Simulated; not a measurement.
# O2S2Pr2Cu2, PBE: a self-consistent calculation at fixed positions

Program: an electronic-structure code (development build), plane waves with its own PAW datasets. The cell is strained, with displaced atoms. It was generated, and needn't be a real material.

## Input

Lengths are in Å, energies in eV and positions fractional. Keys for the starting density, mixing and convergence are left out.

```yaml
crystal:
  lattice:
    - [4.065377, 0.076843, -0.020183]
    - [0.076843, 3.834742, 0.072561]
    - [-0.043214, 0.155358, 8.550551]
  atoms:
    - { symbol: O, position: [0.774525, 0.263722, 0.995108] }
    - { symbol: O, position: [0.252281, 0.7305, 0.00643] }
    - { symbol: S, position: [0.283279, 0.262385, 0.665637] }
    - { symbol: S, position: [0.750942, 0.74837, 0.33416] }
    - { symbol: Pr, position: [0.247614, 0.239562, 0.145042] }
    - { symbol: Pr, position: [0.76272, 0.774372, 0.853484] }
    - { symbol: Cu, position: [0.76399, 0.274027, 0.498773] }
    - { symbol: Cu, position: [0.259709, 0.771594, 0.508856] }
kpoints:
  mp_grid: { grid: [5, 5, 2], shift: [0.5, 0.5, 0.0] }
magnetization:
  spin_polarized: false
scf:
  occupations: { method: fermi_dirac }
  lower_state_search: "off"
hamiltonian:
  pseudopotentials: { kind: paw }
  xc: pbe
basis:
  ecutwfc: 420
```

## Result

- Free energy: -30067.8933 eV per cell, -3758.4867 eV per atom (its zero depends on the PAW datasets)
- Energy extrapolated to zero smearing: -30067.4344 eV per cell
- Valence electrons: 88
- k-points at the start of the run: 26
- Spin: not polarised

Electrons near each atom are the smooth valence density's integral over a sphere (radii in Å: O 0.95, S 1.32, Pr 1.40, Cu 1.40). The spheres may overlap, only waves up to 11 Å⁻¹ are summed, and the values aren't ionic charges.

| Atom | Electrons |
|---|---|
| O 1 | 5.72 |
| O 2 | 5.72 |
| S 3 | 5.43 |
| S 4 | 5.42 |
| Pr 5 | 10.53 |
| Pr 6 | 10.51 |
| Cu 7 | 18.61 |
| Cu 8 | 18.59 |

Long-wave Fourier components of the smooth valence density, as its integral over the cell times exp(-iG·r), in electrons:

| h k l | d, Å | Re | Im |
|---|---|---|---|
| 0 0 1 | 8.546 | -16.4 | 0.88 |
| 0 0 2 | 4.273 | 35.2 | -1.72 |
| 1 0 0 | 4.063 | 1.12 | -0.02 |
| 0 1 0 | 3.831 | 0.02 | -0.04 |
| 1 0 -1 | 3.685 | 5.79 | 0.17 |
| 1 0 1 | 3.654 | -3.64 | -0.48 |
| 0 1 1 | 3.545 | -5.41 | 0.30 |
| 0 1 -1 | 3.448 | 5.79 | -0.55 |
| 1 0 -2 | 2.961 | 18.8 | -1.11 |
| 1 0 2 | 2.928 | -16.2 | 0.86 |
| 0 1 2 | 2.907 | -13.6 | 0.20 |
| 0 0 3 | 2.849 | -24.4 | 1.79 |
| 1 1 0 | 2.843 | 21.4 | -5.27 |
| 0 1 -2 | 2.801 | 10.0 | -0.50 |

This state isn't known to be the ground state.
